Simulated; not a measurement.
# Ba3As4Li4, a composed functional: a self-consistent calculation at fixed positions

Program: an electronic-structure code (development build), plane waves with its own PAW datasets. The cell is a slab in vacuum. It was generated, and needn't be a real material.

## Input

Lengths are in Å, energies in eV and positions fractional. Keys for the starting density, mixing and convergence are left out.

```yaml
crystal:
  lattice:
    - [7.394612, 0.0, 0.0]
    - [-0.1386, 4.798524, 0.0]
    - [0.0, 0.0, 22.66063609]
  atoms:
    - { symbol: Ba, position: [0.393669, 0.468491, 0.61268838] }
    - { symbol: Ba, position: [0.943889, 0.472693, 0.5391285] }
    - { symbol: Ba, position: [0.441048, 0.967766, 0.3750998] }
    - { symbol: As, position: [0.080694, 0.946623, 0.62024767] }
    - { symbol: As, position: [0.750586, 0.931397, 0.6249002] }
    - { symbol: As, position: [0.437581, 0.491925, 0.47049553] }
    - { symbol: As, position: [0.950926, 0.92131, 0.4291741] }
    - { symbol: Li, position: [0.757331, 0.401133, 0.39461796] }
    - { symbol: Li, position: [0.130384, 0.502309, 0.40199204] }
    - { symbol: Li, position: [0.638628, 0.974437, 0.49311252] }
    - { symbol: Li, position: [0.208066, 0.93267, 0.5017059] }
kpoints:
  mp_grid: { grid: [3, 4, 1], shift: [0.0, 0.5, 0.0] }
magnetization:
  spin_polarized: false
scf:
  occupations: { method: fermi_dirac, width: 0.012 }
  lower_state_search: "off"
hamiltonian:
  pseudopotentials: { kind: paw }
  xc: { exchange: pbe, correlation: pbe }
efield:
  axis: 3
  dipole_correction: true
basis:
  ecutwfc: 420
```

## Result

- Free energy: -38097.9107 eV per cell, -3463.4464 eV per atom (its zero depends on the PAW datasets)
- Energy extrapolated to zero smearing: -38097.9088 eV per cell
- Valence electrons: 102
- k-points at the start of the run: 6
- Spin: not polarised

Electrons near each atom are the smooth valence density's integral over a sphere (radii in Å: Ba 1.40, As 1.40, Li 1.40). The spheres may overlap, only waves up to 11 Å⁻¹ are summed, and the values aren't ionic charges.

| Atom | Electrons |
|---|---|
| Ba 1 | 7.35 |
| Ba 2 | 7.43 |
| Ba 3 | 7.37 |
| As 4 | 14.06 |
| As 5 | 13.92 |
| As 6 | 14.02 |
| As 7 | 14.00 |
| Li 8 | 2.49 |
| Li 9 | 2.65 |
| Li 10 | 2.61 |
| Li 11 | 2.72 |

Long-wave Fourier components of the smooth valence density, as the integral over the cell of the density times exp(-iG·r), in electrons:

| h k l | d, Å | Re | Im |
|---|---|---|---|
| 0 0 1 | 22.661 | -83.9 | 9.85 |
| 0 0 2 | 11.330 | 40.5 | -11.1 |
| 0 0 3 | 7.553 | 3.94 | 0.87 |
| 1 0 0 | 7.391 | 7.72 | 1.34 |
| 1 0 1 | 7.027 | -9.52 | 6.52 |
| 1 0 -1 | 7.027 | -2.92 | -7.44 |
| 1 0 2 | 6.191 | 6.00 | -10.9 |
| 1 0 -2 | 6.191 | -2.28 | 7.53 |
| 0 0 4 | 5.665 | -28.4 | 15.6 |
| 1 0 3 | 5.283 | 2.41 | 9.72 |
| 1 0 -3 | 5.283 | 6.63 | -1.83 |
| 0 1 0 | 4.798 | 16.1 | 14.0 |
| 0 1 1 | 4.694 | -12.2 | -4.19 |
| 0 1 -1 | 4.694 | -6.34 | -17.5 |

This state isn't known to be the ground state.
